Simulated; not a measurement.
# Mg8Yb4, PBE: a self-consistent calculation at fixed positions

Program: an electronic-structure code (development build), plane waves with its own PAW datasets. The cell matches entry 1536919 of the Crystallography Open Database, at 0.980 times its volume per atom.

## Input

Lengths are in Å, energies in eV and positions fractional. Keys for the starting density, mixing and convergence are left out.

```yaml
crystal:
  lattice:
    - [6.19093, 0.0, 0.0]
    - [-3.095465, 5.361504, 0.0]
    - [0.0, 0.0, 10.030642]
  atoms:
    - { symbol: Mg, position: [0.8304, 0.6608, 0.25] }
    - { symbol: Mg, position: [0.1696, 0.8304, 0.75] }
    - { symbol: Mg, position: [0.3392, 0.1696, 0.25] }
    - { symbol: Mg, position: [0.1696, 0.3392, 0.75] }
    - { symbol: Mg, position: [0.8304, 0.1696, 0.25] }
    - { symbol: Mg, position: [0.6608, 0.8304, 0.75] }
    - { symbol: Yb, position: [0.3333, 0.6667, 0.06146] }
    - { symbol: Yb, position: [0.6666, 0.3333, 0.56146] }
    - { symbol: Yb, position: [0.3333, 0.6667, 0.43854] }
    - { symbol: Yb, position: [0.6667, 0.3334, 0.93854] }
    - { symbol: Mg, position: [0.0, 0.0, 0.0] }
    - { symbol: Mg, position: [0.0, 0.0, 0.5] }
kpoints:
  mp_grid: { grid: [4, 4, 2], shift: [0.0, 0.0, 0.0] }
magnetization:
  spin_polarized: false
scf:
  occupations: { method: fermi_dirac }
  lower_state_search: "off"
hamiltonian:
  pseudopotentials: { kind: paw }
  xc: pbe
basis:
  ecutwfc: 420
```

## Result

- Free energy: -70571.8085 eV per cell, -5880.9840 eV per atom (its zero depends on the PAW datasets)
- Energy extrapolated to zero smearing: -70571.5081 eV per cell
- Valence electrons: 176
- k-points at the start of the run: 14
- Spin: not polarised

Electrons near each atom are the smooth valence density's integral over a sphere (radii in Å: Mg 1.40, Yb 1.40). The spheres may overlap, only waves up to 11 Å⁻¹ are summed, and the values aren't ionic charges.

| Atom | Electrons |
|---|---|
| Mg 1 | 8.90 |
| Mg 2 | 8.90 |
| Mg 3 | 8.90 |
| Mg 4 | 8.90 |
| Mg 5 | 8.90 |
| Mg 6 | 8.90 |
| Yb 7 | 21.95 |
| Yb 8 | 21.95 |
| Yb 9 | 21.95 |
| Yb 10 | 21.95 |
| Mg 11 | 8.89 |
| Mg 12 | 8.89 |

Long-wave Fourier components of the smooth valence density, as its integral over the cell times exp(-iG·r), in electrons:

| h k l | d, Å | Re | Im |
|---|---|---|---|
| 1 0 0 | 5.362 | -16.5 | -0.01 |
| 0 1 0 | 5.362 | -16.5 | 0.01 |
| 1 -1 0 | 5.362 | -16.5 | -0.01 |
| 0 0 2 | 5.015 | 24.2 | 0.00 |
| 0 1 1 | 4.728 | 10.9 | 0.00 |
| 0 1 -1 | 4.728 | -10.9 | 0.01 |
| 1 0 1 | 4.728 | -10.9 | 0.00 |
| 1 0 -1 | 4.728 | 10.9 | 0.01 |
| 1 -1 1 | 4.728 | 10.9 | 0.01 |
| 1 -1 -1 | 4.728 | -10.9 | -0.01 |
| 0 1 2 | 3.663 | -17.3 | 0.00 |
| 0 1 -2 | 3.663 | -17.3 | 0.01 |
| 1 0 2 | 3.663 | -17.3 | 0.00 |
| 1 0 -2 | 3.663 | -17.3 | -0.01 |

This state isn't known to be the ground state.
